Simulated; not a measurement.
# LaCu2Si2, HSE06: a self-consistent calculation at fixed positions

Program: an electronic-structure code (development build), plane waves with its own PAW datasets. The cell is a known structure type with other elements put in, at an estimated volume. It was generated, and needn't be a real material.

## Input

Lengths are in Å, energies in eV and positions fractional. Keys for the starting density, mixing and convergence are left out.

```yaml
crystal:
  lattice:
    - [0.0, 4.257485, 0.0]
    - [4.257485, 0.0, 0.0]
    - [2.128743, 2.128743, -4.909121]
  atoms:
    - { symbol: La, position: [0.0, 0.0, 0.0] }
    - { symbol: Cu, position: [0.75, 0.25, 0.5], spin: 1.0 }
    - { symbol: Cu, position: [0.25, 0.75, 0.5], spin: 1.0 }
    - { symbol: Si, position: [0.375, 0.375, 0.25] }
    - { symbol: Si, position: [0.625, 0.625, 0.75] }
kpoints:
  mp_grid: { grid: [3, 3, 2], shift: [0, 0, 0] }
magnetization:
  spin_polarized: true
scf:
  occupations: { method: fermi_dirac, width: 0.0852 }
hamiltonian:
  pseudopotentials: { kind: paw }
  xc: hse06
basis:
  ecutwfc: 420
```

## Result

The hybrid ran on the mesh above. Its free energy and density were then corrected to a 5×5×4 mesh, by adding the change that a PBE run showed between the two meshes.

- Free energy: -20778.5502 eV per cell, -4155.7100 eV per atom (its zero depends on the PAW datasets)
- Valence electrons: 57
- k-points at the start of the run: 8
- Spin: collinear, with every site's spin moment under 0.01 μB

Electrons near each atom are the smooth valence density's integral over a sphere (radii in Å: La 1.40, Cu 1.40, Si 1.40). The spheres may overlap, only waves up to 11 Å⁻¹ are summed, and the values aren't ionic charges.

| Atom | Electrons |
|---|---|
| La 1 | 8.19 |
| Cu 2 | 18.76 |
| Cu 3 | 18.76 |
| Si 4 | 3.47 |
| Si 5 | 3.47 |

Long-wave Fourier components of the smooth valence density, as its integral over the cell times exp(-iG·r), in electrons:

| h k l | d, Å | Re | Im |
|---|---|---|---|
| 0 0 1 | 4.909 | -26.9 | 0.00 |
| 0 1 0 | 3.906 | 3.05 | 0.00 |
| 0 1 1 | 3.906 | 3.05 | 0.00 |
| 1 0 0 | 3.906 | 3.05 | 0.00 |
| 1 0 1 | 3.906 | 3.05 | 0.00 |
| 1 1 1 | 3.010 | -23.2 | 0.00 |
| 1 -1 0 | 3.010 | -23.2 | 0.00 |
| 0 1 2 | 2.595 | 3.84 | 0.00 |
| 0 1 -1 | 2.595 | 3.83 | 0.00 |
| 1 0 2 | 2.595 | 3.84 | 0.00 |
| 1 0 -1 | 2.595 | 3.83 | 0.00 |
| 1 1 0 | 2.566 | 29.9 | 0.00 |
| 1 1 2 | 2.566 | 29.9 | 0.00 |
| 1 -1 1 | 2.566 | 29.9 | 0.00 |

This state isn't known to be the ground state.
